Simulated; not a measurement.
# Sn8, PBE: a self-consistent calculation at fixed positions

Program: an electronic-structure code (development build), plane waves with its own PAW datasets. The cell is a known structure type with other elements put in, then strained and with its atoms displaced. It was generated, and needn't be a real material.

## Input

Lengths are in Å, energies in eV and positions fractional. Keys for the starting density, mixing and convergence are left out.

```yaml
crystal:
  lattice:
    - [-3.728034, 3.770926, 3.804461]
    - [3.740341, -3.792425, 3.838265]
    - [3.810132, 3.874522, -3.825959]
  atoms:
    - { symbol: Sn, position: [0.189017, 0.191143, 0.202685] }
    - { symbol: Sn, position: [0.487181, 0.976693, 0.266569] }
    - { symbol: Sn, position: [0.285971, 0.504973, 0.004932] }
    - { symbol: Sn, position: [0.981093, 0.280473, 0.453264] }
    - { symbol: Sn, position: [0.786934, 0.785062, 0.797209] }
    - { symbol: Sn, position: [0.516654, 0.02115, 0.697916] }
    - { symbol: Sn, position: [0.702331, 0.510884, 0.005878] }
    - { symbol: Sn, position: [0.022199, 0.735527, 0.499166] }
kpoints:
  mp_grid: { grid: [4, 4, 4], shift: [0.5, 0.0, 0.0] }
magnetization:
  spin_polarized: false
scf:
  occupations: { method: fermi_dirac }
  lower_state_search: "off"
hamiltonian:
  pseudopotentials: { kind: paw }
  xc: pbe
basis:
  ecutwfc: 420
```

## Result

- Free energy: -48190.9287 eV per cell, -6023.8661 eV per atom (its zero depends on the PAW datasets)
- Energy extrapolated to zero smearing: -48190.8980 eV per cell
- Valence electrons: 112
- k-points at the start of the run: 32
- Spin: not polarised

Electrons near each atom are the smooth valence density's integral over a sphere (radii in Å: Sn 1.40). The spheres may overlap, only waves up to 11 Å⁻¹ are summed, and the values aren't ionic charges.

| Atom | Electrons |
|---|---|
| Sn 1 | 12.51 |
| Sn 2 | 12.49 |
| Sn 3 | 12.41 |
| Sn 4 | 12.42 |
| Sn 5 | 12.42 |
| Sn 6 | 12.43 |
| Sn 7 | 12.46 |
| Sn 8 | 12.36 |

Long-wave Fourier components of the smooth valence density, as its integral over the cell times exp(-iG·r), in electrons:

| h k l | d, Å | Re | Im |
|---|---|---|---|
| 0 0 1 | 5.430 | 2.32 | -4.71 |
| 0 1 -1 | 5.420 | -1.66 | 1.62 |
| 1 0 0 | 5.389 | 0.89 | 0.35 |
| 0 1 0 | 5.380 | 3.23 | 1.95 |
| 1 0 -1 | 5.362 | 1.14 | 4.06 |
| 1 -1 0 | 5.314 | 0.27 | 0.76 |
| 1 -1 1 | 3.822 | 24.1 | 2.24 |
| 1 1 -1 | 3.821 | 22.0 | -0.65 |
| 1 -1 -1 | 3.775 | 16.6 | -0.04 |
| 0 1 -2 | 3.141 | -32.6 | 5.57 |
| 1 0 1 | 3.133 | -32.3 | -3.10 |
| 1 1 -2 | 3.127 | 29.2 | 1.50 |
| 1 1 0 | 3.123 | -26.3 | -2.05 |
| 0 1 1 | 3.118 | -32.1 | 0.20 |

This state isn't known to be the ground state.
